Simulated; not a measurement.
# Lu2ClP, r2SCAN: a self-consistent calculation at fixed positions

Program: an electronic-structure code (development build), plane waves with its own PAW datasets. The cell is a known structure type with other elements put in, at an estimated volume, with no exact symmetry. It was generated, and needn't be a real material.

## Input

Lengths are in Å, energies in eV and positions fractional. Keys for the starting density, mixing and convergence are left out.

```yaml
crystal:
  lattice:
    - [4.00720525, 0.04897951, -0.02208535]
    - [-1.96118527, 3.56805215, 0.09124577]
    - [-2.02736604, 1.33195899, 7.11847337]
  atoms:
    - { symbol: Lu, position: [0.228676, 0.772634, 0.685712] }
    - { symbol: Lu, position: [0.771183, 0.236058, 0.307464] }
    - { symbol: Cl, position: [0.998015, 0.998608, 0.001198] }
    - { symbol: P, position: [0.504937, 0.495, 0.494989] }
kpoints:
  mp_grid: { grid: [5, 5, 3], shift: [0.0, 0.0, 0.5] }
magnetization:
  spin_polarized: false
scf:
  occupations: { method: gaussian, width: 0.0273 }
  lower_state_search: "off"
hamiltonian:
  pseudopotentials: { kind: paw }
  xc: r2scan
basis:
  ecutwfc: 500
```

## Result

- Free energy: -31336.0555 eV per cell, -7834.0139 eV per atom (its zero depends on the PAW datasets)
- Energy extrapolated to zero smearing: -31336.0552 eV per cell
- Valence electrons: 62
- k-points at the start of the run: 38
- Spin: not polarised

Electrons near each atom are the smooth valence density's integral over a sphere (radii in Å: Lu 1.40, Cl 1.28, P 1.39). The spheres may overlap, only waves up to 11 Å⁻¹ are summed, and the values aren't ionic charges.

| Atom | Electrons |
|---|---|
| Lu 1 | 22.84 |
| Lu 2 | 22.85 |
| Cl 3 | 6.19 |
| P 4 | 4.81 |

Long-wave Fourier components of the smooth valence density, as its integral over the cell times exp(-iG·r), in electrons:

| h k l | d, Å | Re | Im |
|---|---|---|---|
| 0 0 1 | 7.075 | -15.4 | -0.56 |
| 0 0 2 | 3.538 | -20.0 | -1.07 |
| 0 1 0 | 3.513 | 6.14 | -0.17 |
| 1 0 0 | 3.494 | 6.79 | 0.14 |
| 0 1 1 | 3.447 | -29.0 | 0.38 |
| 1 -1 -1 | 3.435 | 6.76 | 0.30 |
| 1 0 -1 | 3.342 | -28.9 | 0.68 |
| 1 -1 0 | 3.261 | -28.6 | -1.09 |
| 1 0 1 | 2.958 | 34.7 | 0.67 |
| 1 -1 -2 | 2.943 | 34.5 | -0.60 |
| 0 1 -1 | 2.913 | 34.6 | -1.39 |
| 0 1 2 | 2.804 | 21.7 | 0.13 |
| 1 0 -2 | 2.701 | 20.6 | -0.59 |
| 1 -1 1 | 2.642 | 20.3 | 0.97 |

This state isn't known to be the ground state.
